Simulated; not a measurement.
# Si2Se2Ta2, a composed functional: a self-consistent calculation at fixed positions

Program: an electronic-structure code (development build), plane waves with its own PAW datasets. The cell is a known structure type with other elements put in, then strained and with its atoms displaced. It was generated, and needn't be a real material.

## Input

Lengths are in Å, energies in eV and positions fractional. Keys for the starting density, mixing and convergence are left out.

```yaml
crystal:
  lattice:
    - [3.528761, -0.073873, 0.047384]
    - [-0.073873, 3.599812, -0.033751]
    - [0.1064, -0.075788, 8.217133]
  atoms:
    - { symbol: Si, position: [0.995132, 0.976084, 0.006065] }
    - { symbol: Si, position: [0.507976, 0.488342, 0.000891] }
    - { symbol: Se, position: [0.487443, 0.014511, 0.618438] }
    - { symbol: Se, position: [0.977739, 0.487018, 0.392265] }
    - { symbol: Ta, position: [0.507664, 0.993615, 0.2448] }
    - { symbol: Ta, position: [0.014004, 0.50499, 0.734755] }
kpoints:
  mp_grid: { grid: [3, 3, 1], shift: [0, 0, 0] }
magnetization:
  spin_polarized: false
scf:
  occupations: { method: fermi_dirac }
hamiltonian:
  pseudopotentials: { kind: paw }
  xc:
    exchange: pbe
    correlation: pbe
    exx: { coeff: 0.482, omega: 0.117 }
basis:
  ecutwfc: 420
```

## Result

The hybrid ran on the mesh above. Its free energy and density were then corrected to a 5×5×3 mesh, by adding the change that a PBE run showed between the two meshes.

- Free energy: -32087.2466 eV per cell, -5347.8744 eV per atom (its zero depends on the PAW datasets)
- Valence electrons: 66
- k-points at the start of the run: 5
- Spin: not polarised

Electrons near each atom are the smooth valence density's integral over a sphere (radii in Å: Si 1.40, Se 1.40, Ta 1.40). The spheres may overlap, only waves up to 11 Å⁻¹ are summed, and the values aren't ionic charges.

| Atom | Electrons |
|---|---|
| Si 1 | 3.67 |
| Si 2 | 3.65 |
| Se 3 | 15.30 |
| Se 4 | 15.22 |
| Ta 5 | 11.05 |
| Ta 6 | 11.06 |

Long-wave Fourier components of the smooth valence density, as its integral over the cell times exp(-iG·r), in electrons:

| h k l | d, Å | Re | Im |
|---|---|---|---|
| 0 0 1 | 8.214 | -16.7 | 0.57 |
| 0 0 2 | 4.107 | -9.33 | -2.69 |
| 0 1 0 | 3.597 | -0.01 | -1.39 |
| 1 0 0 | 3.526 | -0.10 | 0.54 |
| 0 1 -1 | 3.317 | 1.24 | 1.08 |
| 0 1 1 | 3.274 | 1.62 | 2.25 |
| 1 0 1 | 3.271 | 1.26 | -1.08 |
| 1 0 -1 | 3.210 | -3.94 | 0.45 |
| 0 0 3 | 2.738 | 13.0 | -1.09 |
| 0 1 -2 | 2.730 | -1.35 | 19.0 |
| 1 0 2 | 2.710 | -0.86 | 19.8 |
| 0 1 2 | 2.682 | -1.47 | -19.9 |
| 1 0 -2 | 2.642 | 3.57 | -18.4 |
| 1 -1 0 | 2.571 | -28.7 | -1.57 |

This state isn't known to be the ground state.
